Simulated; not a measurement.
# N2CH5, B3LYP: a self-consistent calculation at fixed positions

Program: an electronic-structure code (development build), plane waves with its own PAW datasets. The system is an isolated atom, molecule or cluster in a periodic box.

## Input

Lengths are in Å, energies in eV and positions fractional. Keys for the starting density, mixing and convergence are left out.

```yaml
crystal:
  lattice:
    - [9.765016, 0.0, 0.0]
    - [0.0, 10.925379, 0.0]
    - [0.0, 0.0, 11.708307]
  atoms:
    - { symbol: "N", position: [0.447037729, 0.515981097, 0.603277882] }
    - { symbol: C, position: [0.504693881, 0.548049689, 0.496388591], spin: 1.0 }
    - { symbol: "N", position: [0.540290622, 0.440378995, 0.427315785] }
    - { symbol: H, position: [0.44124594, 0.589773262, 0.650813906] }
    - { symbol: H, position: [0.523004603, 0.462635866, 0.640585288] }
    - { symbol: H, position: [0.43079977, 0.607343415, 0.443741253] }
    - { symbol: H, position: [0.56920023, 0.472174886, 0.349186094] }
    - { symbol: H, position: [0.445861364, 0.392656585, 0.412760436] }
kpoints:
  mp_grid: { grid: [1, 1, 1], shift: [0, 0, 0] }
magnetization:
  spin_polarized: true
scf:
  occupations: { method: gaussian, width: 0.0733 }
hamiltonian:
  pseudopotentials: { kind: paw }
  xc: b3lyp
basis:
  ecutwfc: 420
```

## Result

- Free energy: -1102.7081 eV per cell, -137.8385 eV per atom (its zero depends on the PAW datasets)
- Valence electrons: 19
- k-points at the start of the run: 1
- Spin: collinear
- Total spin moment of the cell: about 1.0 μB

Electrons near each atom are the smooth valence density's integral over a sphere (radii in Å: N 1.02, C 1.06, H 0.66). The spheres may overlap, only waves up to 11 Å⁻¹ are summed, and the values aren't ionic charges. The spin moments are the program's own, from other spheres that don't overlap.

| Atom | Electrons | Spin moment, μB |
|---|---|---|
| N 1 | 5.52 | 0.04 |
| C 2 | 4.46 | 0.18 |
| N 3 | 5.40 | 0.01 |
| H 4 | 1.04 | 0.00 |
| H 5 | 0.93 | 0.01 |
| H 6 | 0.82 | 0.02 |
| H 7 | 0.97 | 0.00 |
| H 8 | 0.87 | 0.02 |

Long-wave Fourier components of the smooth valence density, as its integral over the cell times exp(-iG·r), in electrons:

| h k l | d, Å | Re | Im |
|---|---|---|---|
| 0 0 1 | 11.708 | -15.7 | 0.62 |
| 0 1 0 | 10.925 | -17.2 | -0.10 |
| 1 0 0 | 9.765 | -17.4 | -0.71 |
| 0 1 1 | 7.988 | 12.7 | -0.80 |
| 0 1 -1 | 7.988 | 15.6 | 0.84 |
| 1 0 1 | 7.499 | 16.1 | -0.07 |
| 1 0 -1 | 7.499 | 12.7 | 1.01 |
| 1 1 0 | 7.281 | 16.6 | 0.75 |
| 1 -1 0 | 7.281 | 14.8 | 0.55 |
| 1 1 1 | 6.183 | -14.0 | 0.22 |
| 1 1 -1 | 6.183 | -13.4 | -1.11 |
| 1 -1 1 | 6.183 | -15.2 | 0.36 |
| 1 -1 -1 | 6.183 | -9.33 | -1.19 |
| 0 0 2 | 5.854 | 8.05 | -0.14 |

This state isn't known to be the ground state.
